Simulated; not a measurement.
# La3Mg3Au2, r2SCAN: a self-consistent calculation at fixed positions

Program: an electronic-structure code (development build), plane waves with its own PAW datasets. The cell is a crystal's, with a point defect. It was generated, and needn't be a real material.

## Input

Lengths are in Å, energies in eV and positions fractional. Keys for the starting density, mixing and convergence are left out.

```yaml
crystal:
  lattice:
    - [7.725282, 0.040161, 0.158202]
    - [-3.827861, 6.649296, -0.00584]
    - [0.086322, 0.046158, 4.208074]
  atoms:
    - { symbol: La, position: [0.59244, 0.006326, 0.99477] }
    - { symbol: La, position: [0.417785, 0.416165, 0.996477] }
    - { symbol: La, position: [0.006121, 0.582794, 0.002625] }
    - { symbol: Mg, position: [0.240595, 0.003181, 0.508861] }
    - { symbol: Mg, position: [0.765734, 0.767059, 0.493649] }
    - { symbol: Mg, position: [0.998116, 0.234896, 0.507586] }
    - { symbol: Au, position: [0.334696, 0.672954, 0.500873] }
    - { symbol: Au, position: [0.662952, 0.328332, 0.497789] }
kpoints:
  mp_grid: { grid: [3, 3, 4], shift: [0.5, 0.0, 0.5] }
magnetization:
  spin_polarized: false
scf:
  occupations: { method: gaussian, width: 0.0533 }
  lower_state_search: "off"
hamiltonian:
  pseudopotentials: { kind: paw }
  xc: r2scan
basis:
  ecutwfc: 500
```

## Result

- Free energy: -50903.8801 eV per cell, -6362.9850 eV per atom (its zero depends on the PAW datasets)
- Energy extrapolated to zero smearing: -50903.8722 eV per cell
- Valence electrons: 101
- k-points at the start of the run: 18
- Spin: not polarised

Electrons near each atom are the smooth valence density's integral over a sphere (radii in Å: La 1.40, Mg 1.40, Au 1.40). The spheres may overlap, only waves up to 11 Å⁻¹ are summed, and the values aren't ionic charges.

| Atom | Electrons |
|---|---|
| La 1 | 8.21 |
| La 2 | 8.20 |
| La 3 | 8.20 |
| Mg 4 | 8.92 |
| Mg 5 | 8.90 |
| Mg 6 | 8.92 |
| Au 7 | 17.97 |
| Au 8 | 17.98 |

Long-wave Fourier components of the smooth valence density, as its integral over the cell times exp(-iG·r), in electrons:

| h k l | d, Å | Re | Im |
|---|---|---|---|
| 1 0 0 | 6.710 | -13.2 | 0.10 |
| 0 1 0 | 6.668 | -11.5 | -0.53 |
| 1 -1 0 | 6.653 | -13.6 | 0.24 |
| 0 0 1 | 4.205 | -35.1 | 0.64 |
| 1 1 0 | 3.869 | 15.1 | -2.79 |
| 2 -1 0 | 3.860 | 14.1 | 4.89 |
| 1 -2 0 | 3.836 | 15.3 | -3.49 |
| 1 0 1 | 3.640 | 2.33 | 0.20 |
| 1 -1 1 | 3.594 | 0.99 | 0.15 |
| 0 1 1 | 3.592 | 0.28 | 0.51 |
| 0 1 -1 | 3.522 | -0.80 | -0.73 |
| 1 -1 -1 | 3.516 | 1.56 | 0.43 |
| 1 0 -1 | 3.491 | 0.51 | 0.01 |
| 2 0 0 | 3.355 | -10.3 | -0.07 |

This state isn't known to be the ground state.
